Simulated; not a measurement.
# SbFe2Na3O6, PBE +U: a self-consistent calculation at fixed positions

Program: an electronic-structure code (development build), plane waves with its own PAW datasets. The cell is a known structure type with other elements put in, then strained and with its atoms displaced. It was generated, and needn't be a real material.

## Input

Lengths are in Å, energies in eV and positions fractional. Keys for the starting density, mixing and convergence are left out.

```yaml
crystal:
  lattice:
    - [2.601189, 4.61769, -0.100805]
    - [2.618085, -4.627471, 0.040168]
    - [1.825976, 0.07696, -5.251259]
  atoms:
    - { symbol: Sb, position: [0.995438, 0.017511, 0.003848] }
    - { symbol: Fe, position: [0.678786, 0.3402, 0.983713] }
    - { symbol: Fe, position: [0.34114, 0.680711, 0.001493] }
    - { symbol: Na, position: [0.515548, 0.507607, 0.505985] }
    - { symbol: Na, position: [0.849161, 0.169938, 0.497297] }
    - { symbol: Na, position: [0.153526, 0.816986, 0.509647] }
    - { symbol: O, position: [0.625761, 0.924892, 0.214288] }
    - { symbol: O, position: [0.045971, 0.369043, 0.789101] }
    - { symbol: O, position: [0.360958, 0.047354, 0.808065] }
    - { symbol: O, position: [0.936596, 0.62247, 0.210548] }
    - { symbol: O, position: [0.755091, 0.760128, 0.826511] }
    - { symbol: O, position: [0.245779, 0.24087, 0.198611] }
kpoints:
  mp_grid: { grid: [4, 4, 4], shift: [0.0, 0.0, 0.5] }
magnetization:
  spin_polarized: true
scf:
  occupations: { method: methfessel_paxton, width: 0.1363 }
hamiltonian:
  pseudopotentials: { kind: paw }
  xc: pbe
  hubbard:
    projectors: all-electron-ortho-atomic
    sites: [{ species: Fe, l: d, u_eff: 6.03 }]
basis:
  ecutwfc: 420
```

## Result

- Free energy: -23306.6686 eV per cell, -1942.2224 eV per atom (its zero depends on the PAW datasets)
- Energy extrapolated to zero smearing: -23306.6686 eV per cell
- Valence electrons: 110
- k-points at the start of the run: 32
- Spin: collinear
- Total spin moment of the cell: about 0.0 μB

Electrons near each atom are the smooth valence density's integral over a sphere (radii in Å: Sb 1.40, Fe 1.40, Na 1.40, O 0.95). The spheres may overlap, only waves up to 11 Å⁻¹ are summed, and the values aren't ionic charges. The spin moments are the program's own, from other spheres that don't overlap.

| Atom | Electrons | Spin moment, μB |
|---|---|---|
| Sb 1 | 14.68 | 0.00 |
| Fe 2 | 15.68 | -3.32 |
| Fe 3 | 15.69 | 3.36 |
| Na 4 | 8.58 | 0.00 |
| Na 5 | 8.63 | 0.00 |
| Na 6 | 8.58 | 0.00 |
| O 7 | 5.85 | 0.01 |
| O 8 | 5.84 | -0.01 |
| O 9 | 5.81 | 0.00 |
| O 10 | 5.76 | 0.00 |
| O 11 | 5.87 | 0.00 |
| O 12 | 5.82 | 0.00 |

Long-wave Fourier components of the smooth valence density, as its integral over the cell times exp(-iG·r), in electrons:

| h k l | d, Å | Re | Im |
|---|---|---|---|
| 0 0 1 | 5.228 | 26.4 | 1.01 |
| 1 -1 0 | 4.621 | -0.16 | 1.51 |
| 0 1 0 | 4.361 | 0.53 | 0.96 |
| 1 0 0 | 4.311 | 2.50 | 2.08 |
| 1 0 1 | 3.995 | -2.24 | 0.43 |
| 0 1 1 | 3.953 | 2.34 | -0.89 |
| 1 -1 1 | 3.516 | -0.28 | -0.80 |
| 1 -1 -1 | 3.411 | -3.40 | 2.35 |
| 0 1 -1 | 2.957 | -2.10 | 0.49 |
| 1 0 -1 | 2.910 | -3.25 | 0.75 |
| 1 0 2 | 2.629 | -7.70 | 0.06 |
| 1 -2 0 | 2.626 | 7.77 | 4.48 |
| 0 0 2 | 2.614 | 27.3 | 2.38 |
| 0 1 2 | 2.594 | -2.93 | 0.76 |

This state isn't known to be the ground state.
